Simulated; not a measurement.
# Ag2Br2, PBE: a self-consistent calculation at fixed positions

Program: an electronic-structure code (development build), plane waves with its own PAW datasets. The cell is strained, with displaced atoms. It was generated, and needn't be a real material.

## Input

Lengths are in Å, energies in eV and positions fractional. Keys for the starting density, mixing and convergence are left out.

```yaml
crystal:
  lattice:
    - [-2.770595, 5.933593, 2.80766]
    - [2.956442, 0.009865, 2.973777]
    - [2.841926, 2.940271, 0.124382]
  atoms:
    - { symbol: Ag, position: [0.980702, 0.0074, 0.048278] }
    - { symbol: Ag, position: [0.515965, 0.493702, 0.007348] }
    - { symbol: Br, position: [0.23764, 0.717448, 0.524333] }
    - { symbol: Br, position: [0.772235, 0.217203, 0.513297] }
kpoints:
  mp_grid: { grid: [3, 5, 6], shift: [0.5, 0.0, 0.5] }
magnetization:
  spin_polarized: false
scf:
  occupations: { method: fermi_dirac }
  lower_state_search: "off"
hamiltonian:
  pseudopotentials: { kind: paw }
  xc: pbe
basis:
  ecutwfc: 420
```

## Result

- Free energy: -20748.4997 eV per cell, -5187.1249 eV per atom (its zero depends on the PAW datasets)
- Energy extrapolated to zero smearing: -20748.4995 eV per cell
- Valence electrons: 52
- k-points at the start of the run: 45
- Spin: not polarised

Electrons near each atom are the smooth valence density's integral over a sphere (radii in Å: Ag 1.40, Br 1.40). The spheres may overlap, only waves up to 11 Å⁻¹ are summed, and the values aren't ionic charges.

| Atom | Electrons |
|---|---|
| Ag 1 | 17.96 |
| Ag 2 | 17.82 |
| Br 3 | 6.06 |
| Br 4 | 6.14 |

Long-wave Fourier components of the smooth valence density, as its integral over the cell times exp(-iG·r), in electrons:

| h k l | d, Å | Re | Im |
|---|---|---|---|
| 1 0 0 | 6.554 | 1.23 | 3.73 |
| 0 1 0 | 3.521 | 0.00 | -1.18 |
| 0 1 1 | 3.513 | -1.10 | -4.74 |
| 1 0 1 | 3.491 | -0.61 | -0.40 |
| 1 1 1 | 3.426 | 20.1 | -5.01 |
| 1 -1 0 | 3.411 | 20.3 | 2.03 |
| 2 0 0 | 3.277 | 19.7 | 0.95 |
| 0 0 1 | 3.230 | 19.6 | -3.83 |
| 2 0 1 | 2.951 | 29.9 | -4.78 |
| 1 1 0 | 2.864 | 29.5 | 1.05 |
| 1 -1 -1 | 2.847 | 28.0 | 3.82 |
| 2 1 1 | 2.712 | -0.65 | 1.15 |
| 2 -1 0 | 2.694 | -1.10 | 6.38 |
| 1 0 -1 | 2.531 | -1.52 | 5.12 |

This state isn't known to be the ground state.
